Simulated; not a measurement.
# TiO3Ho, a composed functional: a self-consistent calculation at fixed positions

Program: an electronic-structure code (development build), plane waves with its own PAW datasets. The cell is a known structure type with other elements put in, at an estimated volume. It was generated, and needn't be a real material.

## Input

Lengths are in Å, energies in eV and positions fractional. Keys for the starting density, mixing and convergence are left out.

```yaml
crystal:
  lattice:
    - [3.730811, 0.0, 0.0]
    - [0.0, 3.730811, 0.0]
    - [0.0, 0.0, 3.730811]
  atoms:
    - { symbol: Ti, position: [0.5, 0.5, 0.5], spin: 1.0 }
    - { symbol: O, position: [0.5, 0.5, 0.0] }
    - { symbol: O, position: [0.0, 0.5, 0.5] }
    - { symbol: O, position: [0.5, 0.0, 0.5] }
    - { symbol: Ho, position: [0.0, 0.0, 0.0], spin: -4.0 }
kpoints:
  mp_grid: { grid: [3, 3, 3], shift: [0, 0, 0] }
magnetization:
  spin_polarized: true
scf:
  occupations: { method: fermi_dirac }
hamiltonian:
  pseudopotentials: { kind: paw }
  xc: { exchange: pbe, correlation: pbe, exx: { coeff: 0.213 } }
basis:
  ecutwfc: 420
```

## Result

The hybrid ran on the mesh above. Its free energy and density were then corrected to a 5×5×5 mesh, by adding the change that a PBE run showed between the two meshes.

- Free energy: -15526.9020 eV per cell, -3105.3804 eV per atom (its zero depends on the PAW datasets)
- Valence electrons: 51
- Spin: collinear
- Total spin moment of the cell: about -3.4 μB

Electrons near each atom are the smooth valence density's integral over a sphere (radii in Å: Ti 1.40, O 0.95, Ho 1.40). The spheres may overlap, only waves up to 11 Å⁻¹ are summed, and the values aren't ionic charges. The spin moments are the program's own, from other spheres that don't overlap.

| Atom | Electrons | Spin moment, μB |
|---|---|---|
| Ti 1 | 13.14 | -0.01 |
| O 2 | 5.88 | 0.00 |
| O 3 | 5.88 | 0.00 |
| O 4 | 5.88 | 0.01 |
| Ho 5 | 18.82 | -3.49 |

Long-wave Fourier components of the smooth valence density, as the integral over the cell of the density times exp(-iG·r), in electrons:

| h k l | d, Å | Re | Im |
|---|---|---|---|
| 0 0 1 | 3.731 | 1.93 | 0.00 |
| 0 1 0 | 3.731 | 1.94 | 0.00 |
| 1 0 0 | 3.731 | 1.93 | 0.00 |
| 0 1 1 | 2.638 | 14.7 | 0.00 |
| 0 1 -1 | 2.638 | 14.7 | 0.00 |
| 1 0 1 | 2.638 | 14.7 | 0.00 |
| 1 0 -1 | 2.638 | 14.7 | 0.00 |
| 1 1 0 | 2.638 | 14.7 | 0.00 |
| 1 -1 0 | 2.638 | 14.7 | 0.00 |
| 1 1 1 | 2.154 | 15.2 | 0.00 |
| 1 1 -1 | 2.154 | 15.2 | 0.00 |
| 1 -1 1 | 2.154 | 15.2 | 0.00 |
| 1 -1 -1 | 2.154 | 15.2 | 0.00 |
| 0 0 2 | 1.865 | 21.3 | 0.00 |

This state isn't known to be the ground state. The atoms' spin moments are those before the correction to the finer mesh. A hybrid can settle in a wrong state on a partly filled d or f shell, so these values are doubtful.
